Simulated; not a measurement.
# Sn4Mo2Si4C2, PBE: a self-consistent calculation at fixed positions

Program: an electronic-structure code (development build), plane waves with its own PAW datasets. The cell is a known structure type with other elements put in, at an estimated volume. It was generated, and needn't be a real material.

## Input

Lengths are in Å, energies in eV and positions fractional. Keys for the starting density, mixing and convergence are left out.

```yaml
crystal:
  lattice:
    - [6.993141, 0.0, 0.0]
    - [0.0, 6.993141, 0.0]
    - [0.0, 0.0, 4.220729]
  atoms:
    - { symbol: Sn, position: [0.17653, 0.67653, 0.5] }
    - { symbol: Sn, position: [0.32347, 0.17653, 0.5] }
    - { symbol: Sn, position: [0.82347, 0.32347, 0.5] }
    - { symbol: Sn, position: [0.67653, 0.82347, 0.5] }
    - { symbol: Mo, position: [0.0, 0.0, 0.0] }
    - { symbol: Mo, position: [0.5, 0.5, 0.0] }
    - { symbol: Si, position: [0.62546, 0.12546, 0.0] }
    - { symbol: Si, position: [0.87454, 0.62546, 0.0] }
    - { symbol: Si, position: [0.37454, 0.87454, 0.0] }
    - { symbol: Si, position: [0.12546, 0.37454, 0.0] }
    - { symbol: C, position: [0.0, 0.0, 0.5] }
    - { symbol: C, position: [0.5, 0.5, 0.5] }
kpoints:
  mp_grid: { grid: [3, 3, 4], shift: [0.0, 0.0, 0.0] }
magnetization:
  spin_polarized: false
scf:
  occupations: { method: cold, width: 0.0383 }
  lower_state_search: "off"
hamiltonian:
  pseudopotentials: { kind: paw }
  xc: pbe
total_charge: -2
basis:
  ecutwfc: 420
```

## Result

- Free energy: -37021.2049 eV per cell, -3085.1004 eV per atom (its zero depends on the PAW datasets)
- Energy extrapolated to zero smearing: -37021.2036 eV per cell
- Valence electrons: 110
- k-points at the start of the run: 9
- Spin: not polarised

Electrons near each atom are the smooth valence density's integral over a sphere (radii in Å: Sn 1.40, Mo 1.40, Si 1.40, C 1.06). The spheres may overlap, only waves up to 11 Å⁻¹ are summed, and the values aren't ionic charges.

| Atom | Electrons |
|---|---|
| Sn 1 | 12.30 |
| Sn 2 | 12.30 |
| Sn 3 | 12.30 |
| Sn 4 | 12.30 |
| Mo 5 | 12.85 |
| Mo 6 | 12.85 |
| Si 7 | 3.44 |
| Si 8 | 3.44 |
| Si 9 | 3.44 |
| Si 10 | 3.44 |
| C 11 | 3.75 |
| C 12 | 3.75 |

Long-wave Fourier components of the smooth valence density, as its integral over the cell times exp(-iG·r), in electrons:

| h k l | d, Å | Re | Im |
|---|---|---|---|
| 1 1 0 | 4.945 | 14.9 | 0.00 |
| 1 -1 0 | 4.945 | 14.9 | 0.00 |
| 0 0 1 | 4.221 | -18.4 | 0.00 |
| 0 2 0 | 3.497 | 1.21 | 0.00 |
| 2 0 0 | 3.497 | 1.21 | 0.00 |
| 1 1 1 | 3.210 | 15.7 | 0.00 |
| 1 1 -1 | 3.210 | 15.7 | 0.00 |
| 1 -1 1 | 3.210 | 15.7 | 0.00 |
| 1 -1 -1 | 3.210 | 15.7 | 0.00 |
| 1 2 0 | 3.127 | -20.6 | 0.00 |
| 1 -2 0 | 3.127 | 20.6 | 0.00 |
| 2 1 0 | 3.127 | 20.6 | 0.00 |
| 2 -1 0 | 3.127 | -20.6 | 0.00 |
| 0 2 1 | 2.693 | 27.2 | 0.00 |

This state isn't known to be the ground state.
